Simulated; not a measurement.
# TlBr, r2SCAN: a self-consistent calculation at fixed positions

Program: an electronic-structure code (development build), plane waves with its own PAW datasets. The cell is a known structure type with other elements put in, at an estimated volume. It was generated, and needn't be a real material.

## Input

Lengths are in Å, energies in eV and positions fractional. Keys for the starting density, mixing and convergence are left out.

```yaml
crystal:
  lattice:
    - [3.894868, 0.0, 0.0]
    - [0.0, 3.894868, 0.0]
    - [0.0, 0.0, 3.894868]
  atoms:
    - { symbol: Tl, position: [0.0, 0.0, 0.0] }
    - { symbol: Br, position: [0.5, 0.5, 0.5] }
kpoints:
  mp_grid: { grid: [5, 5, 5], shift: [0.5, 0.5, 0.5] }
magnetization:
  spin_polarized: false
scf:
  occupations: { method: fermi_dirac }
  lower_state_search: "off"
hamiltonian:
  pseudopotentials: { kind: paw }
  xc: r2scan
basis:
  ecutwfc: 500
```

## Result

- Free energy: -14253.3553 eV per cell, -7126.6776 eV per atom (its zero depends on the PAW datasets)
- Energy extrapolated to zero smearing: -14253.3553 eV per cell
- Valence electrons: 20
- k-points at the start of the run: 10
- Spin: not polarised

Electrons near each atom are the smooth valence density's integral over a sphere (radii in Å: Tl 1.40, Br 1.40). The spheres may overlap, only waves up to 11 Å⁻¹ are summed, and the values aren't ionic charges.

| Atom | Electrons |
|---|---|
| Tl 1 | 11.15 |
| Br 2 | 6.08 |

Long-wave Fourier components of the smooth valence density, as its integral over the cell times exp(-iG·r), in electrons:

| h k l | d, Å | Re | Im |
|---|---|---|---|
| 0 0 1 | 3.895 | 4.43 | 0.00 |
| 0 1 0 | 3.895 | 4.43 | 0.00 |
| 1 0 0 | 3.895 | 4.43 | 0.00 |
| 0 1 1 | 2.754 | 8.72 | 0.00 |
| 0 1 -1 | 2.754 | 8.72 | 0.00 |
| 1 0 1 | 2.754 | 8.72 | 0.00 |
| 1 0 -1 | 2.754 | 8.72 | 0.00 |
| 1 1 0 | 2.754 | 8.72 | 0.00 |
| 1 -1 0 | 2.754 | 8.72 | 0.00 |
| 1 1 1 | 2.249 | 3.50 | 0.00 |
| 1 1 -1 | 2.249 | 3.50 | 0.00 |
| 1 -1 1 | 2.249 | 3.50 | 0.00 |
| 1 -1 -1 | 2.249 | 3.50 | 0.00 |
| 0 0 2 | 1.947 | 4.28 | 0.00 |

This state isn't known to be the ground state.
